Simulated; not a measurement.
# Fe2Cl4, PBE: a self-consistent calculation at fixed positions

Program: an electronic-structure code (development build), plane waves with its own PAW datasets. The cell is disordered. It was generated, and needn't be a real material.

## Input

Lengths are in Å, energies in eV and positions fractional. Keys for the starting density, mixing and convergence are left out.

```yaml
crystal:
  lattice:
    - [5.156117, 0.07696, -0.088943]
    - [0.794114, 5.216218, 0.612029]
    - [0.287313, -0.585399, 5.122764]
  atoms:
    - { symbol: Fe, position: [0.472503, 0.897446, 0.497192] }
    - { symbol: Fe, position: [0.434929, 0.239342, 0.995119] }
    - { symbol: Cl, position: [0.789542, 0.598873, 0.883258] }
    - { symbol: Cl, position: [0.937211, 0.108677, 0.699788] }
    - { symbol: Cl, position: [0.215934, 0.775188, 0.029751] }
    - { symbol: Cl, position: [0.157373, 0.484409, 0.460085] }
kpoints:
  mp_grid: { grid: [4, 4, 4], shift: [0.5, 0.0, 0.5] }
magnetization:
  spin_polarized: false
scf:
  occupations: { method: fermi_dirac, width: 0.0324 }
  lower_state_search: "off"
hamiltonian:
  pseudopotentials: { kind: paw }
  xc: pbe
basis:
  ecutwfc: 420
```

## Result

- Free energy: -13271.0455 eV per cell, -2211.8409 eV per atom (its zero depends on the PAW datasets)
- Energy extrapolated to zero smearing: -13270.9962 eV per cell
- Valence electrons: 60
- k-points at the start of the run: 32
- Spin: not polarised

Electrons near each atom are the smooth valence density's integral over a sphere (radii in Å: Fe 1.40, Cl 1.28). The spheres may overlap, only waves up to 11 Å⁻¹ are summed, and the values aren't ionic charges.

| Atom | Electrons |
|---|---|
| Fe 1 | 14.70 |
| Fe 2 | 14.72 |
| Cl 3 | 6.08 |
| Cl 4 | 6.06 |
| Cl 5 | 6.06 |
| Cl 6 | 6.05 |

Long-wave Fourier components of the smooth valence density, as the integral over the cell of the density times exp(-iG·r), in electrons:

| h k l | d, Å | Re | Im |
|---|---|---|---|
| 0 1 0 | 5.241 | 7.20 | -0.87 |
| 0 0 1 | 5.160 | 2.45 | 6.74 |
| 1 0 0 | 5.086 | -15.8 | -10.4 |
| 1 1 0 | 3.987 | -12.0 | 1.56 |
| 1 0 1 | 3.688 | -7.17 | 2.88 |
| 0 1 1 | 3.687 | -5.80 | -10.8 |
| 0 1 -1 | 3.667 | -9.98 | -14.1 |
| 1 0 -1 | 3.560 | 4.85 | -4.26 |
| 1 -1 0 | 3.386 | -8.92 | -4.03 |
| 1 1 1 | 3.205 | 8.30 | 16.1 |
| 1 1 -1 | 3.107 | 2.35 | 13.3 |
| 1 -1 1 | 2.858 | 12.6 | -18.9 |
| 1 -1 -1 | 2.805 | 12.2 | -25.4 |
| 0 2 0 | 2.621 | -5.84 | 4.72 |

This state isn't known to be the ground state. Spin polarisation was switched off, and a magnetic state may lie much lower.
